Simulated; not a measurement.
# Ni3Ga3Ti3, a composed functional: a self-consistent calculation at fixed positions

Program: an electronic-structure code (development build), plane waves with its own PAW datasets. The cell matches entry 1522447 of the Crystallography Open Database, at 0.990 times its volume per atom.

## Input

Lengths are in Å, energies in eV and positions fractional. Keys for the starting density, mixing and convergence are left out.

```yaml
crystal:
  lattice:
    - [3.387328, 5.867024, 0.0]
    - [-3.387328, 5.867024, 0.0]
    - [0.0, 0.0, 3.156125]
  atoms:
    - { symbol: Ni, position: [0.0, 0.0, 0.5] }
    - { symbol: Ni, position: [0.3333, 0.3334, 0.0] }
    - { symbol: Ni, position: [0.6667, 0.6666, 0.0] }
    - { symbol: Ga, position: [0.273, 0.727, 0.0] }
    - { symbol: Ga, position: [0.727, 0.0, 0.0] }
    - { symbol: Ga, position: [0.0, 0.273, 0.0] }
    - { symbol: Ti, position: [0.615, 0.385, 0.5] }
    - { symbol: Ti, position: [0.385, 0.0, 0.5] }
    - { symbol: Ti, position: [0.0, 0.615, 0.5] }
kpoints:
  mp_grid: { grid: [2, 2, 4], shift: [0, 0, 0] }
magnetization:
  spin_polarized: false
scf:
  occupations: { method: fermi_dirac, width: 0.0432 }
hamiltonian:
  pseudopotentials: { kind: paw }
  xc:
    exchange: pbe
    correlation: pbe
    exx: { coeff: 0.257, omega: 0.321 }
basis:
  ecutwfc: 420
```

## Result

The hybrid ran on the mesh above. Its free energy and density were then corrected to a 3×3×6 mesh, by adding the change that a PBE run showed between the two meshes.

- Free energy: -36365.3833 eV per cell, -4040.5981 eV per atom (its zero depends on the PAW datasets)
- Valence electrons: 129
- k-points at the start of the run: 9
- Spin: not polarised

Electrons near each atom are the smooth valence density's integral over a sphere (radii in Å: Ni 1.38, Ga 1.40, Ti 1.40). The spheres may overlap, only waves up to 11 Å⁻¹ are summed, and the values aren't ionic charges.

| Atom | Electrons |
|---|---|
| Ni 1 | 18.15 |
| Ni 2 | 17.97 |
| Ni 3 | 17.97 |
| Ga 4 | 12.42 |
| Ga 5 | 12.42 |
| Ga 6 | 12.42 |
| Ti 7 | 10.85 |
| Ti 8 | 10.85 |
| Ti 9 | 10.85 |

Long-wave Fourier components of the smooth valence density, as its integral over the cell times exp(-iG·r), in electrons:

| h k l | d, Å | Re | Im |
|---|---|---|---|
| 0 1 0 | 5.867 | 3.13 | 0.00 |
| 1 1 0 | 5.867 | 3.15 | 0.00 |
| 1 0 0 | 5.867 | 3.15 | 0.00 |
| 1 2 0 | 3.387 | 20.4 | 3.64 |
| 1 -1 0 | 3.387 | 20.4 | 3.64 |
| 2 1 0 | 3.387 | 20.4 | -3.64 |
| 0 0 1 | 3.156 | 19.7 | 0.00 |
| 0 2 0 | 2.933 | 0.58 | 0.00 |
| 2 2 0 | 2.933 | 0.55 | 0.00 |
| 2 0 0 | 2.933 | 0.55 | 0.00 |
| 0 1 1 | 2.780 | -16.8 | 0.00 |
| 0 1 -1 | 2.780 | -16.8 | 0.00 |
| 1 0 1 | 2.780 | -16.8 | 0.00 |
| 1 0 -1 | 2.780 | -16.8 | 0.00 |

This state isn't known to be the ground state.
